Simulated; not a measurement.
# PtK2Cl6, PBE: a self-consistent calculation at fixed positions

Program: an electronic-structure code (development build), plane waves with its own PAW datasets. The cell is strained, with displaced atoms. It was generated, and needn't be a real material. It carries a charge of -1 e.

## Input

Lengths are in Å, energies in eV and positions fractional. Keys for the starting density, mixing and convergence are left out.

```yaml
crystal:
  lattice:
    - [0.029568, 4.887075, 4.886146]
    - [4.918389, 0.004051, 4.911662]
    - [4.96577, 4.959973, -0.04333]
  atoms:
    - { symbol: Pt, position: [0.993728, 0.007117, 0.996181] }
    - { symbol: K, position: [0.246054, 0.248462, 0.254349] }
    - { symbol: K, position: [0.753598, 0.752963, 0.754468] }
    - { symbol: Cl, position: [0.756088, 0.248055, 0.234908] }
    - { symbol: Cl, position: [0.239845, 0.75656, 0.236933] }
    - { symbol: Cl, position: [0.238608, 0.765081, 0.771814] }
    - { symbol: Cl, position: [0.786769, 0.239423, 0.751475] }
    - { symbol: Cl, position: [0.244078, 0.232359, 0.760241] }
    - { symbol: Cl, position: [0.766321, 0.762444, 0.237285] }
kpoints:
  mp_grid: { grid: [3, 3, 3], shift: [0.5, 0.0, 0.0] }
magnetization:
  spin_polarized: false
scf:
  occupations: { method: fermi_dirac, width: 0.0374 }
  lower_state_search: "off"
hamiltonian:
  pseudopotentials: { kind: paw }
  xc: pbe
total_charge: -1
basis:
  ecutwfc: 420
```

## Result

- Free energy: -22081.1024 eV per cell, -2453.4558 eV per atom (its zero depends on the PAW datasets)
- Energy extrapolated to zero smearing: -22081.0953 eV per cell
- Valence electrons: 79
- k-points at the start of the run: 14
- Spin: not polarised

Electrons near each atom are the smooth valence density's integral over a sphere (radii in Å: Pt 1.40, K 1.40, Cl 1.28). The spheres may overlap, only waves up to 11 Å⁻¹ are summed, and the values aren't ionic charges.

| Atom | Electrons |
|---|---|
| Pt 1 | 17.34 |
| K 2 | 7.80 |
| K 3 | 7.80 |
| Cl 4 | 6.28 |
| Cl 5 | 6.26 |
| Cl 6 | 6.31 |
| Cl 7 | 6.36 |
| Cl 8 | 6.29 |
| Cl 9 | 6.30 |

Long-wave Fourier components of the smooth valence density, as the integral over the cell of the density times exp(-iG·r), in electrons:

| h k l | d, Å | Re | Im |
|---|---|---|---|
| 0 0 1 | 5.748 | 18.1 | 0.34 |
| 1 1 1 | 5.681 | 18.8 | 0.14 |
| 0 1 0 | 5.675 | 17.8 | -0.67 |
| 1 0 0 | 5.635 | 18.7 | 0.42 |
| 0 1 1 | 4.927 | 12.0 | 1.62 |
| 1 0 1 | 4.921 | 12.0 | 1.48 |
| 1 1 0 | 4.920 | 11.9 | -0.90 |
| 1 1 2 | 3.509 | 15.3 | 0.38 |
| 0 1 -1 | 3.504 | 15.0 | -0.61 |
| 1 0 -1 | 3.487 | 15.0 | -0.44 |
| 1 2 1 | 3.475 | 15.1 | -0.24 |
| 2 1 1 | 3.455 | 15.3 | 1.43 |
| 1 -1 0 | 3.455 | 15.0 | 0.99 |
| 1 0 2 | 2.993 | 10.6 | 0.92 |

This state isn't known to be the ground state.
